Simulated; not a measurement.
# Hg6S4Cl4, r2SCAN: a self-consistent calculation at fixed positions

Program: an electronic-structure code (development build), plane waves with its own PAW datasets. The cell is strained, with displaced atoms. It was generated, and needn't be a real material.

## Input

Lengths are in Å, energies in eV and positions fractional. Keys for the starting density, mixing and convergence are left out.

```yaml
crystal:
  lattice:
    - [-4.242041, 4.447588, 4.376992]
    - [4.346627, -4.425553, 4.459543]
    - [4.309116, 4.492628, -4.354956]
  atoms:
    - { symbol: Hg, position: [0.259642, 0.56446, 0.311809] }
    - { symbol: Hg, position: [0.745485, 0.938394, 0.201583] }
    - { symbol: Hg, position: [0.320264, 0.245725, 0.559142] }
    - { symbol: Hg, position: [0.201765, 0.760675, 0.951719] }
    - { symbol: Hg, position: [0.564043, 0.313472, 0.259167] }
    - { symbol: Hg, position: [0.961865, 0.185166, 0.760495] }
    - { symbol: S, position: [0.530748, 0.529055, 0.535677] }
    - { symbol: S, position: [0.5102, 0.012271, 0.962699] }
    - { symbol: S, position: [0.959861, 0.496611, 0.999367] }
    - { symbol: S, position: [0.984545, 0.954258, 0.49742] }
    - { symbol: Cl, position: [0.027783, 0.028825, 0.031076] }
    - { symbol: Cl, position: [0.507389, 0.012505, 0.490552] }
    - { symbol: Cl, position: [0.471064, 0.495604, 0.997038] }
    - { symbol: Cl, position: [0.001636, 0.492341, 0.511215] }
kpoints:
  mp_grid: { grid: [3, 3, 3], shift: [0.5, 0.5, 0.0] }
magnetization:
  spin_polarized: false
scf:
  occupations: { method: fermi_dirac }
  lower_state_search: "off"
hamiltonian:
  pseudopotentials: { kind: paw }
  xc: r2scan
basis:
  ecutwfc: 500
```

## Result

- Free energy: -90931.1494 eV per cell, -6495.0821 eV per atom (its zero depends on the PAW datasets)
- Energy extrapolated to zero smearing: -90931.1494 eV per cell
- Valence electrons: 172
- k-points at the start of the run: 14
- Spin: not polarised

Electrons near each atom are the smooth valence density's integral over a sphere (radii in Å: Hg 1.40, S 1.32, Cl 1.28). The spheres may overlap, only waves up to 11 Å⁻¹ are summed, and the values aren't ionic charges.

| Atom | Electrons |
|---|---|
| Hg 1 | 18.57 |
| Hg 2 | 18.59 |
| Hg 3 | 18.60 |
| Hg 4 | 18.56 |
| Hg 5 | 18.68 |
| Hg 6 | 18.71 |
| S 7 | 5.50 |
| S 8 | 5.34 |
| S 9 | 5.31 |
| S 10 | 5.48 |
| Cl 11 | 6.22 |
| Cl 12 | 6.22 |
| Cl 13 | 6.21 |
| Cl 14 | 6.21 |

Long-wave Fourier components of the smooth valence density, as the integral over the cell of the density times exp(-iG·r), in electrons:

| h k l | d, Å | Re | Im |
|---|---|---|---|
| 1 0 0 | 6.298 | -2.94 | -20.6 |
| 0 1 -1 | 6.269 | -1.30 | 17.6 |
| 0 0 1 | 6.265 | -0.96 | -20.3 |
| 0 1 0 | 6.257 | 1.64 | -19.1 |
| 1 -1 0 | 6.171 | 2.35 | 17.4 |
| 1 0 -1 | 6.109 | 0.41 | -22.3 |
| 1 -1 1 | 4.470 | -18.1 | 4.41 |
| 1 1 -1 | 4.417 | -18.7 | -2.59 |
| 1 -1 -1 | 4.327 | -19.4 | 0.45 |
| 1 0 1 | 3.662 | 22.4 | 32.4 |
| 1 1 0 | 3.646 | 19.6 | 32.9 |
| 0 1 -2 | 3.620 | 14.2 | 32.5 |
| 0 2 -1 | 3.615 | -20.6 | 33.3 |
| 0 1 1 | 3.613 | 20.7 | 33.6 |

This state isn't known to be the ground state.
